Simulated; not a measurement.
# Cl8Pa2, a composed functional +U: a self-consistent calculation at fixed positions

Program: an electronic-structure code (development build), plane waves with its own PAW datasets. The cell is strained, with displaced atoms. It was generated, and needn't be a real material.

## Input

Lengths are in Å, energies in eV and positions fractional. Keys for the starting density, mixing and convergence are left out.

```yaml
crystal:
  lattice:
    - [-4.26862, 4.307749, 3.794683]
    - [4.242699, -4.248049, 3.698807]
    - [4.235029, 4.214459, -3.727833]
  atoms:
    - { symbol: Cl, position: [0.367282, 0.804802, 0.569319] }
    - { symbol: Cl, position: [0.795231, 0.747407, 0.443426] }
    - { symbol: Cl, position: [0.734892, 0.797289, 0.938289] }
    - { symbol: Cl, position: [0.794542, 0.359451, 0.037377] }
    - { symbol: Cl, position: [0.632792, 0.205289, 0.431047] }
    - { symbol: Cl, position: [0.201699, 0.643322, 0.93972] }
    - { symbol: Cl, position: [0.289463, 0.220865, 0.069715] }
    - { symbol: Cl, position: [0.209397, 0.263999, 0.555854] }
    - { symbol: Pa, position: [0.119332, 0.883341, 0.252186] }
    - { symbol: Pa, position: [0.885607, 0.128617, 0.786999] }
kpoints:
  mp_grid: { grid: [3, 3, 3], shift: [0.0, 0.0, 0.5] }
magnetization:
  spin_polarized: false
scf:
  occupations: { method: fermi_dirac }
  lower_state_search: "off"
hamiltonian:
  pseudopotentials: { kind: paw }
  xc: { exchange: r2scan, correlation: pbesol }
  hubbard:
    projectors: all-electron-ortho-atomic
    sites: [{ species: Pa, l: f, u_eff: 4.04 }]
basis:
  ecutwfc: 500
```

## Result

- Free energy: -36056.4224 eV per cell, -3605.6422 eV per atom (its zero depends on the PAW datasets)
- Energy extrapolated to zero smearing: -36056.2968 eV per cell
- Valence electrons: 82
- k-points at the start of the run: 14
- Spin: not polarised

Electrons near each atom are the smooth valence density's integral over a sphere (radii in Å: Cl 1.28, Pa 1.40). The spheres may overlap, only waves up to 11 Å⁻¹ are summed, and the values aren't ionic charges.

| Atom | Electrons |
|---|---|
| Cl 1 | 6.27 |
| Cl 2 | 6.28 |
| Cl 3 | 6.32 |
| Cl 4 | 6.36 |
| Cl 5 | 6.24 |
| Cl 6 | 6.28 |
| Cl 7 | 6.28 |
| Cl 8 | 6.30 |
| Pa 9 | 9.44 |
| Pa 10 | 9.47 |

Eigenvalues of the Hubbard occupation matrices (for one spin):

- Pa 9 5f: 0.02 0.02 0.03 0.03 0.05 0.06 0.53
- Pa 10 5f: 0.02 0.02 0.03 0.04 0.05 0.07 0.50

Long-wave Fourier components of the smooth valence density, as its integral over the cell times exp(-iG·r), in electrons:

| h k l | d, Å | Re | Im |
|---|---|---|---|
| 1 -1 0 | 6.034 | 1.49 | -0.52 |
| 0 0 1 | 5.987 | 2.13 | 0.27 |
| 1 0 0 | 5.671 | 10.1 | -0.12 |
| 1 0 -1 | 5.633 | 12.8 | 1.33 |
| 0 1 0 | 5.595 | 11.4 | -0.68 |
| 0 1 -1 | 5.583 | -10.2 | -0.68 |
| 1 -1 1 | 4.261 | -20.6 | 0.22 |
| 1 -1 -1 | 4.239 | 18.5 | 2.82 |
| 1 1 -1 | 3.746 | 0.28 | 0.28 |
| 2 -1 0 | 3.426 | 1.56 | 0.62 |
| 2 -1 -1 | 3.412 | -2.42 | 0.81 |
| 1 0 1 | 3.401 | 2.01 | 1.74 |
| 1 -2 1 | 3.379 | -0.58 | 0.99 |
| 0 1 1 | 3.378 | -2.07 | -1.65 |

This state isn't known to be the ground state.
